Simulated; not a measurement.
# AuOK3, PBE: a self-consistent calculation at fixed positions

Program: an electronic-structure code (development build), plane waves with its own PAW datasets. The cell is strained, with displaced atoms. It was generated, and needn't be a real material.

## Input

Lengths are in Å, energies in eV and positions fractional. Keys for the starting density, mixing and convergence are left out.

```yaml
crystal:
  lattice:
    - [5.089117, 0.06138, -0.141398]
    - [0.06138, 5.311242, -0.125647]
    - [-0.141398, -0.125647, 5.149755]
  atoms:
    - { symbol: Au, position: [0.016922, 0.959772, 0.001192] }
    - { symbol: O, position: [0.513747, 0.493411, 0.515255] }
    - { symbol: K, position: [0.536489, 0.489103, 0.98334] }
    - { symbol: K, position: [0.994378, 0.533339, 0.496178] }
    - { symbol: K, position: [0.508743, 0.983027, 0.525222] }
kpoints:
  mp_grid: { grid: [4, 4, 4], shift: [0.5, 0.5, 0.0] }
magnetization:
  spin_polarized: false
scf:
  occupations: { method: fermi_dirac }
  lower_state_search: "off"
hamiltonian:
  pseudopotentials: { kind: paw }
  xc: pbe
basis:
  ecutwfc: 420
```

## Result

- Free energy: -18331.1669 eV per cell, -3666.2334 eV per atom (its zero depends on the PAW datasets)
- Energy extrapolated to zero smearing: -18331.1635 eV per cell
- Valence electrons: 52
- k-points at the start of the run: 32
- Spin: not polarised

Electrons near each atom are the smooth valence density's integral over a sphere (radii in Å: Au 1.40, O 0.95, K 1.40). The spheres may overlap, only waves up to 11 Å⁻¹ are summed, and the values aren't ionic charges.

| Atom | Electrons |
|---|---|
| Au 1 | 17.77 |
| O 2 | 5.55 |
| K 3 | 7.92 |
| K 4 | 7.92 |
| K 5 | 7.88 |

Long-wave Fourier components of the smooth valence density, as the integral over the cell of the density times exp(-iG·r), in electrons:

| h k l | d, Å | Re | Im |
|---|---|---|---|
| 0 1 0 | 5.306 | 2.77 | 5.60 |
| 0 0 1 | 5.140 | 3.19 | 2.11 |
| 1 0 0 | 5.082 | 3.22 | 1.03 |
| 0 1 -1 | 3.782 | 12.9 | 1.56 |
| 1 0 -1 | 3.716 | 13.4 | 1.19 |
| 1 1 0 | 3.711 | 13.1 | 1.59 |
| 1 -1 0 | 3.631 | 12.1 | -7.69 |
| 0 1 1 | 3.608 | 12.5 | 1.28 |
| 1 0 1 | 3.519 | 12.5 | -3.25 |
| 1 1 -1 | 3.118 | 22.7 | 0.32 |
| 1 -1 -1 | 2.975 | 21.0 | -4.76 |
| 1 -1 1 | 2.956 | 20.9 | -4.38 |
| 1 1 1 | 2.910 | 21.6 | 0.67 |
| 0 2 0 | 2.653 | 26.1 | 5.11 |

This state isn't known to be the ground state.
